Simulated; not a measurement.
# MnPF6, revPBE +U with spin-orbit coupling: a self-consistent calculation at fixed positions

Program: an electronic-structure code (development build), plane waves with its own PAW datasets. The cell is a known structure type with other elements put in, at an estimated volume. It was generated, and needn't be a real material.

## Input

Lengths are in Å, energies in eV and positions fractional. Keys for the starting density, mixing and convergence are left out.

```yaml
crystal:
  lattice:
    - [5.36989483, 0.0, 0.0]
    - [-2.68494791, 4.65046845, 0.0]
    - [0.0, -3.10030932, 4.78620701]
  atoms:
    - { symbol: Mn, position: [0.5, 0.0, 0.5], spin: 4.5, spin_axis: [1.0, 0.0, 0.0] }
    - { symbol: P, position: [0.0, 0.0, 0.0] }
    - { symbol: F, position: [0.3427, 0.4819, 0.2427] }
    - { symbol: F, position: [0.7608, 0.1035, 0.2427] }
    - { symbol: F, position: [0.1392, 0.9, 0.2427] }
    - { symbol: F, position: [0.6573, 0.5181, 0.7573] }
    - { symbol: F, position: [0.2392, 0.8965, 0.7573] }
    - { symbol: F, position: [0.8608, 0.1, 0.7573] }
kpoints:
  mp_grid: { grid: [4, 5, 4], shift: [0.0, 0.0, 0.0] }
magnetization:
  noncollinear: true
  spin_orbit: true
scf:
  occupations: { method: fermi_dirac }
hamiltonian:
  pseudopotentials: { kind: paw_fr }
  xc: revpbe
  hubbard:
    projectors: all-electron-ortho-atomic
    sites: [{ species: Mn, l: d, u: 4.94, j: 0.51 }]
basis:
  ecutwfc: 420
```

## Result

- Free energy: -9518.6367 eV per cell, -1189.8296 eV per atom (its zero depends on the PAW datasets)
- Energy extrapolated to zero smearing: -9518.6135 eV per cell
- Valence electrons: 62
- k-points at the start of the run: 42
- Spin: spinor wavefunctions
- Total spin moment of the cell: about (4.2, 0.0, 0.0) μB

Electrons near each atom are the smooth valence density's integral over a sphere (radii in Å: Mn 1.40, P 1.39, F 0.96). The spheres may overlap, only waves up to 11 Å⁻¹ are summed, and the values aren't ionic charges. The spin moments are the program's own, under a smooth weight round each atom that overlaps its neighbours', so an atom can show some of a neighbour's spin and they needn't add up to the total.

| Atom | Electrons | Spin moment (x, y, z), μB |
|---|---|---|
| Mn 1 | 14.00 | 4.25, 0.00, 0.00 |
| P 2 | 4.65 | -0.14, 0.00, 0.00 |
| F 3 | 6.67 | 0.06, 0.00, 0.00 |
| F 4 | 6.67 | 0.06, 0.00, 0.00 |
| F 5 | 6.67 | 0.06, 0.00, 0.00 |
| F 6 | 6.67 | 0.06, 0.00, 0.00 |
| F 7 | 6.67 | 0.06, 0.00, 0.00 |
| F 8 | 6.67 | 0.06, 0.00, 0.00 |

Eigenvalues of the Hubbard occupation matrices (spin and orbital together):

- Mn 1 3d: 0.02 0.02 0.02 0.07 0.07 0.95 0.95 1.00 1.00 1.00

Long-wave Fourier components of the smooth valence density, as its integral over the cell times exp(-iG·r), in electrons:

| h k l | d, Å | Re | Im |
|---|---|---|---|
| 0 0 1 | 4.786 | -7.75 | 0.00 |
| 0 1 -1 | 4.424 | -7.45 | 0.00 |
| 1 -1 0 | 4.424 | -7.45 | 0.00 |
| 1 0 0 | 4.424 | -7.45 | 0.00 |
| 0 1 0 | 3.903 | 21.1 | 0.00 |
| 1 -1 1 | 3.903 | 21.1 | 0.00 |
| 1 0 -1 | 3.903 | 21.1 | 0.00 |
| 1 -1 -1 | 2.842 | 4.80 | 0.00 |
| 1 0 1 | 2.842 | 4.80 | 0.00 |
| 0 1 -2 | 2.842 | 4.80 | 0.00 |
| 1 -2 1 | 2.685 | -2.63 | 0.00 |
| 1 1 -1 | 2.685 | -2.63 | 0.00 |
| 2 -1 0 | 2.685 | -2.63 | 0.00 |
| 0 1 1 | 2.443 | -9.22 | 0.00 |

This state isn't known to be the ground state.
